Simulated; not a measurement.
# Bi4As4S4, r2SCAN with spin-orbit coupling: a self-consistent calculation at fixed positions

Program: an electronic-structure code (development build), plane waves with its own PAW datasets. The cell is a known structure type with other elements put in, at an estimated volume. It was generated, and needn't be a real material.

## Input

Lengths are in Å, energies in eV and positions fractional. Keys for the starting density, mixing and convergence are left out.

```yaml
crystal:
  lattice:
    - [7.842075, 0.0, 0.0]
    - [0.0, 9.408636, 0.0]
    - [0.0, 0.0, 3.837611]
  atoms:
    - { symbol: Bi, position: [0.13, 0.127, 0.25] }
    - { symbol: Bi, position: [0.87, 0.873, 0.75] }
    - { symbol: Bi, position: [0.63, 0.373, 0.25] }
    - { symbol: Bi, position: [0.37, 0.627, 0.75] }
    - { symbol: As, position: [0.48, 0.82, 0.25] }
    - { symbol: As, position: [0.52, 0.18, 0.75] }
    - { symbol: As, position: [0.98, 0.68, 0.25] }
    - { symbol: As, position: [0.02, 0.32, 0.75] }
    - { symbol: S, position: [0.825, 0.04, 0.25] }
    - { symbol: S, position: [0.175, 0.96, 0.75] }
    - { symbol: S, position: [0.325, 0.46, 0.25] }
    - { symbol: S, position: [0.675, 0.54, 0.75] }
kpoints:
  mp_grid: { grid: [3, 2, 5], shift: [0.0, 0.5, 0.5] }
magnetization:
  noncollinear: true
  spin_orbit: true
scf:
  occupations: { method: gaussian, width: 0.0374 }
hamiltonian:
  pseudopotentials: { kind: paw_fr }
  xc: r2scan
basis:
  ecutwfc: 500
```

## Result

- Free energy: -72568.9081 eV per cell, -6047.4090 eV per atom (its zero depends on the PAW datasets)
- Energy extrapolated to zero smearing: -72568.9029 eV per cell
- Valence electrons: 144
- k-points at the start of the run: 6
- Spin: spinor wavefunctions, with every site's spin moment under 0.01 μB

Electrons near each atom are the smooth valence density's integral over a sphere (radii in Å: Bi 1.40, As 1.40, S 1.32). The spheres may overlap, only waves up to 11 Å⁻¹ are summed, and the values aren't ionic charges.

| Atom | Electrons |
|---|---|
| Bi 1 | 12.98 |
| Bi 2 | 12.98 |
| Bi 3 | 12.98 |
| Bi 4 | 12.98 |
| As 5 | 13.79 |
| As 6 | 13.79 |
| As 7 | 13.79 |
| As 8 | 13.79 |
| S 9 | 5.47 |
| S 10 | 5.47 |
| S 11 | 5.47 |
| S 12 | 5.47 |

Long-wave Fourier components of the smooth valence density, as its integral over the cell times exp(-iG·r), in electrons:

| h k l | d, Å | Re | Im |
|---|---|---|---|
| 1 1 0 | 6.024 | 9.66 | 0.00 |
| 1 -1 0 | 6.024 | 9.66 | 0.00 |
| 0 2 0 | 4.704 | -18.0 | 0.00 |
| 1 2 0 | 4.034 | -18.4 | 0.00 |
| 1 -2 0 | 4.034 | 18.4 | 0.00 |
| 2 0 0 | 3.921 | 33.9 | 0.00 |
| 2 1 0 | 3.619 | -34.2 | 0.00 |
| 2 -1 0 | 3.619 | 34.2 | 0.00 |
| 0 1 1 | 3.553 | 10.3 | 0.00 |
| 0 1 -1 | 3.553 | -10.3 | 0.00 |
| 1 1 1 | 3.237 | -9.22 | 0.00 |
| 1 1 -1 | 3.237 | 9.22 | 0.00 |
| 1 -1 1 | 3.237 | -9.22 | 0.00 |
| 1 -1 -1 | 3.237 | 9.22 | 0.00 |

A later search on this cell and these settings reached a state 19 meV per atom lower, so the state above isn't the ground state.
